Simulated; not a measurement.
# MoYBa2O6, r2SCAN +U: a self-consistent calculation at fixed positions

Program: an electronic-structure code (development build), plane waves with its own PAW datasets. The cell is a known structure type with other elements put in, at an estimated volume. It was generated, and needn't be a real material.

## Input

Lengths are in Å, energies in eV and positions fractional. Keys for the starting density, mixing and convergence are left out.

```yaml
crystal:
  lattice:
    - [0.0, 4.18744338, 4.18744338]
    - [4.18744338, 0.0, 4.18744338]
    - [4.18744338, 4.18744338, 0.0]
  symmetry: { detect: false, time_reversal: true }
  atoms:
    - { symbol: Mo, position: [0.0, 0.0, 0.0], spin: 1.0 }
    - { symbol: "Y", position: [0.5, 0.5, 0.5] }
    - { symbol: Ba, position: [0.25, 0.25, 0.25] }
    - { symbol: Ba, position: [0.75, 0.75, 0.75] }
    - { symbol: O, position: [0.766272257, 0.233727743, 0.233727743] }
    - { symbol: O, position: [0.233727743, 0.766272257, 0.766272257] }
    - { symbol: O, position: [0.233727743, 0.766272257, 0.233727743] }
    - { symbol: O, position: [0.766272257, 0.233727743, 0.766272257] }
    - { symbol: O, position: [0.233727743, 0.233727743, 0.766272257] }
    - { symbol: O, position: [0.766272257, 0.766272257, 0.233727743] }
kpoints:
  mp_grid: { grid: [4, 4, 4], shift: [0.0, 0.0, 0.0] }
magnetization:
  spin_polarized: true
scf:
  occupations: { method: fermi_dirac, width: 0.0543 }
  lower_state_search: "off"
hamiltonian:
  pseudopotentials: { kind: paw }
  xc: r2scan
  hubbard:
    projectors: all-electron-ortho-atomic
    sites: [{ l: d, u_eff: 1.01, site: 0 }]
basis:
  ecutwfc: 500
```

## Result

- Free energy: -24181.7740 eV per cell, -2418.1774 eV per atom (its zero depends on the PAW datasets)
- Energy extrapolated to zero smearing: -24181.7699 eV per cell
- Valence electrons: 81
- k-points at the start of the run: 36
- Spin: collinear
- Total spin moment of the cell: about -1.0 μB

Electrons near each atom are the smooth valence density's integral over a sphere (radii in Å: Mo 1.40, Y 1.40, Ba 1.40, O 0.95). The spheres may overlap, only waves up to 11 Å⁻¹ are summed, and the values aren't ionic charges. The spin moments are the program's own, from other spheres that don't overlap.

| Atom | Electrons | Spin moment, μB |
|---|---|---|
| Mo 1 | 13.44 | -0.53 |
| Y 2 | 9.16 | -0.01 |
| Ba 3 | 7.36 | -0.01 |
| Ba 4 | 7.36 | -0.01 |
| O 5 | 5.76 | 0.00 |
| O 6 | 5.76 | 0.00 |
| O 7 | 5.76 | 0.00 |
| O 8 | 5.76 | 0.00 |
| O 9 | 5.76 | 0.00 |
| O 10 | 5.76 | 0.00 |

Eigenvalues of the Hubbard occupation matrices (spin up; spin down):

- Mo 1 4d: 0.26 0.30 0.30 0.38 0.38; 0.38 0.38 0.41 0.41 0.87

Long-wave Fourier components of the smooth valence density, as its integral over the cell times exp(-iG·r), in electrons:

| h k l | d, Å | Re | Im |
|---|---|---|---|
| 0 0 1 | 4.835 | 6.10 | 0.00 |
| 0 1 0 | 4.835 | 6.10 | 0.00 |
| 1 0 0 | 4.835 | 6.10 | 0.00 |
| 1 1 1 | 4.835 | 6.09 | 0.00 |
| 0 1 1 | 4.187 | 16.8 | 0.00 |
| 1 0 1 | 4.187 | 16.8 | 0.00 |
| 1 1 0 | 4.187 | 16.8 | 0.00 |
| 0 1 -1 | 2.961 | 10.6 | 0.00 |
| 1 0 -1 | 2.961 | 10.6 | 0.00 |
| 1 1 2 | 2.961 | 10.5 | 0.00 |
| 1 2 1 | 2.961 | 10.5 | 0.00 |
| 1 -1 0 | 2.961 | 10.6 | 0.00 |
| 2 1 1 | 2.961 | 10.5 | 0.00 |
| 0 1 2 | 2.525 | 1.11 | 0.00 |

This state isn't known to be the ground state.
